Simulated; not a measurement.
# In8Hg3K2, r2SCAN: a self-consistent calculation at fixed positions

Program: an electronic-structure code (development build), plane waves with its own PAW datasets. The cell is a known structure type with other elements put in, at an estimated volume. It was generated, and needn't be a real material.

## Input

Lengths are in Å, energies in eV and positions fractional. Keys for the starting density, mixing and convergence are left out.

```yaml
crystal:
  lattice:
    - [6.521881, 0.0, 0.0]
    - [3.260941, -9.492902, 0.0]
    - [2.08354, 0.0, -6.393486]
  atoms:
    - { symbol: In, position: [0.72101, 0.38498, 0.0633] }
    - { symbol: In, position: [0.10599, 0.61502, 0.0633] }
    - { symbol: Hg, position: [0.31906, 0.38868, 0.2081] }
    - { symbol: Hg, position: [0.70774, 0.61132, 0.2081] }
    - { symbol: Hg, position: [0.6267, 0.0, 0.133] }
    - { symbol: K, position: [0.74582, 0.24876, 0.5707] }
    - { symbol: K, position: [0.99458, 0.75124, 0.5707] }
    - { symbol: In, position: [0.9798, 0.0, 0.9] }
    - { symbol: In, position: [0.5067, 0.0, 0.4971] }
    - { symbol: In, position: [0.31705, 0.1963, 0.012] }
    - { symbol: In, position: [0.51335, 0.8037, 0.012] }
    - { symbol: In, position: [0.16879, 0.38982, 0.5705] }
    - { symbol: In, position: [0.55861, 0.61018, 0.5705] }
kpoints:
  mp_grid: { grid: [3, 2, 3], shift: [0.5, 0.5, 0.5] }
magnetization:
  spin_polarized: false
scf:
  occupations: { method: cold, width: 0.0129 }
  lower_state_search: "off"
hamiltonian:
  pseudopotentials: { kind: paw }
  xc: r2scan
basis:
  ecutwfc: 500
```

## Result

- Free energy: -89454.4279 eV per cell, -6881.1098 eV per atom (its zero depends on the PAW datasets)
- Energy extrapolated to zero smearing: -89454.4279 eV per cell
- Valence electrons: 182
- k-points at the start of the run: 9
- Spin: not polarised

Electrons near each atom are the smooth valence density's integral over a sphere (radii in Å: In 1.40, Hg 1.40, K 1.40). The spheres may overlap, only waves up to 11 Å⁻¹ are summed, and the values aren't ionic charges.

| Atom | Electrons |
|---|---|
| In 1 | 11.57 |
| In 2 | 11.57 |
| Hg 3 | 19.16 |
| Hg 4 | 19.15 |
| Hg 5 | 19.14 |
| K 6 | 7.86 |
| K 7 | 7.86 |
| In 8 | 11.54 |
| In 9 | 11.55 |
| In 10 | 11.56 |
| In 11 | 11.56 |
| In 12 | 11.57 |
| In 13 | 11.58 |

Long-wave Fourier components of the smooth valence density, as its integral over the cell times exp(-iG·r), in electrons:

| h k l | d, Å | Re | Im |
|---|---|---|---|
| 0 1 0 | 9.493 | -14.5 | 0.00 |
| 0 0 1 | 6.394 | 28.4 | -35.4 |
| 1 0 0 | 5.894 | -30.8 | 12.2 |
| 1 1 0 | 5.894 | -30.8 | 12.2 |
| 0 1 1 | 5.303 | 9.62 | 17.2 |
| 0 1 -1 | 5.303 | 9.63 | -17.2 |
| 1 1 1 | 5.156 | 6.42 | 27.8 |
| 1 0 1 | 5.156 | 6.44 | 27.8 |
| 0 2 0 | 4.747 | 19.2 | 0.00 |
| 1 2 0 | 4.429 | 10.9 | 10.6 |
| 1 -1 0 | 4.429 | 10.9 | 10.6 |
| 1 2 1 | 4.089 | 3.40 | -8.09 |
| 1 -1 1 | 4.089 | 3.39 | -8.09 |
| 0 2 1 | 3.811 | 5.26 | -14.2 |

This state isn't known to be the ground state.
